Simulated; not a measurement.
# Sb2Te4Sn, r2SCAN: a self-consistent calculation at fixed positions

Program: an electronic-structure code (development build), plane waves with its own PAW datasets. The cell is strained, with displaced atoms. It was generated, and needn't be a real material.

## Input

Lengths are in Å, energies in eV and positions fractional. Keys for the starting density, mixing and convergence are left out.

```yaml
crystal:
  lattice:
    - [4.363512, 0.0079, 0.009947]
    - [-2.174914, 3.790091, 0.007805]
    - [-2.147395, 1.308316, 13.996824]
  atoms:
    - { symbol: Sb, position: [0.327654, 0.56415, 0.289094] }
    - { symbol: Sb, position: [0.566337, 0.411805, 0.713061] }
    - { symbol: Te, position: [0.095499, 0.829746, 0.449817] }
    - { symbol: Te, position: [0.864172, 0.238179, 0.558508] }
    - { symbol: Sn, position: [0.946425, 0.005173, 0.977385] }
    - { symbol: Te, position: [0.306056, 0.705471, 0.844294] }
    - { symbol: Te, position: [0.716326, 0.277632, 0.123507] }
kpoints:
  mp_grid: { grid: [5, 5, 2], shift: [0.0, 0.5, 0.5] }
magnetization:
  spin_polarized: false
scf:
  occupations: { method: fermi_dirac }
  lower_state_search: "off"
hamiltonian:
  pseudopotentials: { kind: paw }
  xc: r2scan
basis:
  ecutwfc: 500
```

## Result

- Free energy: -47014.9821 eV per cell, -6716.4260 eV per atom (its zero depends on the PAW datasets)
- Energy extrapolated to zero smearing: -47014.9350 eV per cell
- Valence electrons: 108
- k-points at the start of the run: 25
- Spin: not polarised

Electrons near each atom are the smooth valence density's integral over a sphere (radii in Å: Sb 1.40, Te 1.40, Sn 1.40). The spheres may overlap, only waves up to 11 Å⁻¹ are summed, and the values aren't ionic charges.

| Atom | Electrons |
|---|---|
| Sb 1 | 12.81 |
| Sb 2 | 12.90 |
| Te 3 | 14.08 |
| Te 4 | 14.11 |
| Sn 5 | 12.06 |
| Te 6 | 14.07 |
| Te 7 | 13.98 |

Long-wave Fourier components of the smooth valence density, as the integral over the cell of the density times exp(-iG·r), in electrons:

| h k l | d, Å | Re | Im |
|---|---|---|---|
| 0 0 1 | 13.997 | -2.94 | 4.70 |
| 0 0 2 | 6.999 | 5.17 | 1.53 |
| 0 0 3 | 4.666 | -8.57 | -1.39 |
| 0 1 0 | 3.776 | -7.60 | -3.27 |
| 1 0 0 | 3.776 | 4.96 | 0.71 |
| 1 -1 -1 | 3.761 | 0.00 | 3.23 |
| 0 1 1 | 3.738 | 4.62 | -1.37 |
| 1 0 -1 | 3.724 | -4.82 | 9.36 |
| 1 -1 0 | 3.717 | -12.3 | 4.41 |
| 1 0 1 | 3.572 | -8.72 | -0.51 |
| 0 1 -1 | 3.560 | 4.94 | -0.21 |
| 1 -1 -2 | 3.553 | 6.93 | -10.2 |
| 0 0 4 | 3.499 | 5.09 | -3.63 |
| 0 1 2 | 3.466 | -6.40 | 0.21 |

This state isn't known to be the ground state.
